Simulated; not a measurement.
# VRh2Sn, PBEsol with spin-orbit coupling: a self-consistent calculation at fixed positions

Program: an electronic-structure code (development build), plane waves with its own PAW datasets. The cell is strained, with displaced atoms. It was generated, and needn't be a real material.

## Input

Lengths are in Å, energies in eV and positions fractional. Keys for the starting density, mixing and convergence are left out.

```yaml
crystal:
  lattice:
    - [0.033494, 3.12165, 3.108626]
    - [3.129701, 0.011562, 3.130558]
    - [3.118685, 3.132566, 0.022579]
  atoms:
    - { symbol: V, position: [0.507498, 0.494733, 0.501305] }
    - { symbol: Rh, position: [0.262371, 0.253356, 0.245135] }
    - { symbol: Rh, position: [0.759369, 0.745543, 0.747397] }
    - { symbol: Sn, position: [0.00833, 0.990463, 0.989944] }
kpoints:
  mp_grid: { grid: [5, 5, 5], shift: [0.5, 0.0, 0.5] }
magnetization:
  noncollinear: true
  spin_orbit: true
scf:
  occupations: { method: gaussian, width: 0.026 }
hamiltonian:
  pseudopotentials: { kind: paw_fr }
  xc: pbesol
basis:
  ecutwfc: 420
```

## Result

- Free energy: -21519.3207 eV per cell, -5379.8302 eV per atom (its zero depends on the PAW datasets)
- Energy extrapolated to zero smearing: -21519.3188 eV per cell
- Valence electrons: 61
- k-points at the start of the run: 63
- Spin: spinor wavefunctions, with every site's spin moment under 0.01 μB

Electrons near each atom are the smooth valence density's integral over a sphere (radii in Å: V 1.40, Rh 1.40, Sn 1.40). The spheres may overlap, only waves up to 11 Å⁻¹ are summed, and the values aren't ionic charges.

| Atom | Electrons |
|---|---|
| V 1 | 12.20 |
| Rh 2 | 16.46 |
| Rh 3 | 16.45 |
| Sn 4 | 12.61 |

Long-wave Fourier components of the smooth valence density, as its integral over the cell times exp(-iG·r), in electrons:

| h k l | d, Å | Re | Im |
|---|---|---|---|
| 1 1 1 | 3.620 | 0.67 | 0.85 |
| 0 1 0 | 3.602 | -0.59 | 0.25 |
| 0 0 1 | 3.585 | 0.17 | 0.67 |
| 1 0 0 | 3.568 | -0.22 | -0.03 |
| 1 0 1 | 3.121 | -5.20 | 0.62 |
| 1 1 0 | 3.108 | -5.13 | 1.39 |
| 0 1 1 | 3.107 | -5.24 | 0.66 |
| 1 2 1 | 2.213 | 27.6 | 0.25 |
| 1 1 2 | 2.210 | 27.5 | 0.32 |
| 2 1 1 | 2.203 | 27.4 | -2.00 |
| 0 1 -1 | 2.202 | 27.5 | -0.07 |
| 1 -1 0 | 2.194 | 27.2 | -2.25 |
| 1 0 -1 | 2.182 | 27.0 | -2.30 |
| 2 1 2 | 1.887 | -0.80 | 0.83 |

A later search on this cell and these settings reached a lower state, so the state above isn't the ground state.
